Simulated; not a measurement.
# ZnNbF6, a composed functional: a self-consistent calculation at fixed positions

Program: an electronic-structure code (development build), plane waves with its own PAW datasets. The cell is a known structure type with other elements put in, at an estimated volume. It was generated, and needn't be a real material.

## Input

Lengths are in Å, energies in eV and positions fractional. Keys for the starting density, mixing and convergence are left out.

```yaml
crystal:
  lattice:
    - [5.34620689, 0.0, 0.0]
    - [-2.67310344, 4.62995333, 0.0]
    - [0.0, -3.08663259, 4.76509323]
  atoms:
    - { symbol: Zn, position: [0.5, 0.0, 0.5] }
    - { symbol: Nb, position: [0.0, 0.0, 0.0] }
    - { symbol: F, position: [0.3427, 0.4819, 0.2427] }
    - { symbol: F, position: [0.7608, 0.1035, 0.2427] }
    - { symbol: F, position: [0.1392, 0.9, 0.2427] }
    - { symbol: F, position: [0.6573, 0.5181, 0.7573] }
    - { symbol: F, position: [0.2392, 0.8965, 0.7573] }
    - { symbol: F, position: [0.8608, 0.1, 0.7573] }
kpoints:
  mp_grid: { grid: [4, 5, 4], shift: [0.0, 0.0, 0.0] }
magnetization:
  spin_polarized: false
scf:
  occupations: { method: fermi_dirac }
  lower_state_search: "off"
hamiltonian:
  pseudopotentials: { kind: paw }
  xc: { exchange: { b88: 0.26, rpw86: 0.74 }, correlation: lyp }
basis:
  ecutwfc: 420
```

## Result

- Free energy: -12822.4085 eV per cell, -1602.8011 eV per atom (its zero depends on the PAW datasets)
- Energy extrapolated to zero smearing: -12822.2910 eV per cell
- Valence electrons: 67
- k-points at the start of the run: 42
- Spin: not polarised

Electrons near each atom are the smooth valence density's integral over a sphere (radii in Å: Zn 1.40, Nb 1.40, F 0.96). The spheres may overlap, only waves up to 11 Å⁻¹ are summed, and the values aren't ionic charges.

| Atom | Electrons |
|---|---|
| Zn 1 | 11.19 |
| Nb 2 | 11.94 |
| F 3 | 6.74 |
| F 4 | 6.74 |
| F 5 | 6.74 |
| F 6 | 6.74 |
| F 7 | 6.74 |
| F 8 | 6.74 |

Long-wave Fourier components of the smooth valence density, as the integral over the cell of the density times exp(-iG·r), in electrons:

| h k l | d, Å | Re | Im |
|---|---|---|---|
| 0 0 1 | 4.765 | 1.17 | 0.00 |
| 1 0 0 | 4.405 | 1.24 | 0.00 |
| 1 -1 0 | 4.405 | 1.24 | 0.00 |
| 0 1 -1 | 4.405 | 1.24 | 0.00 |
| 1 0 -1 | 3.886 | 24.9 | 0.00 |
| 1 -1 1 | 3.886 | 24.9 | 0.00 |
| 0 1 0 | 3.886 | 24.9 | 0.00 |
| 0 1 -2 | 2.829 | 8.00 | 0.00 |
| 1 0 1 | 2.829 | 7.99 | 0.00 |
| 1 -1 -1 | 2.829 | 8.00 | 0.00 |
| 2 -1 0 | 2.673 | 0.36 | 0.00 |
| 1 1 -1 | 2.673 | 0.36 | 0.00 |
| 1 -2 1 | 2.673 | 0.36 | 0.00 |
| 0 1 1 | 2.433 | -3.22 | 0.00 |

This state isn't known to be the ground state.
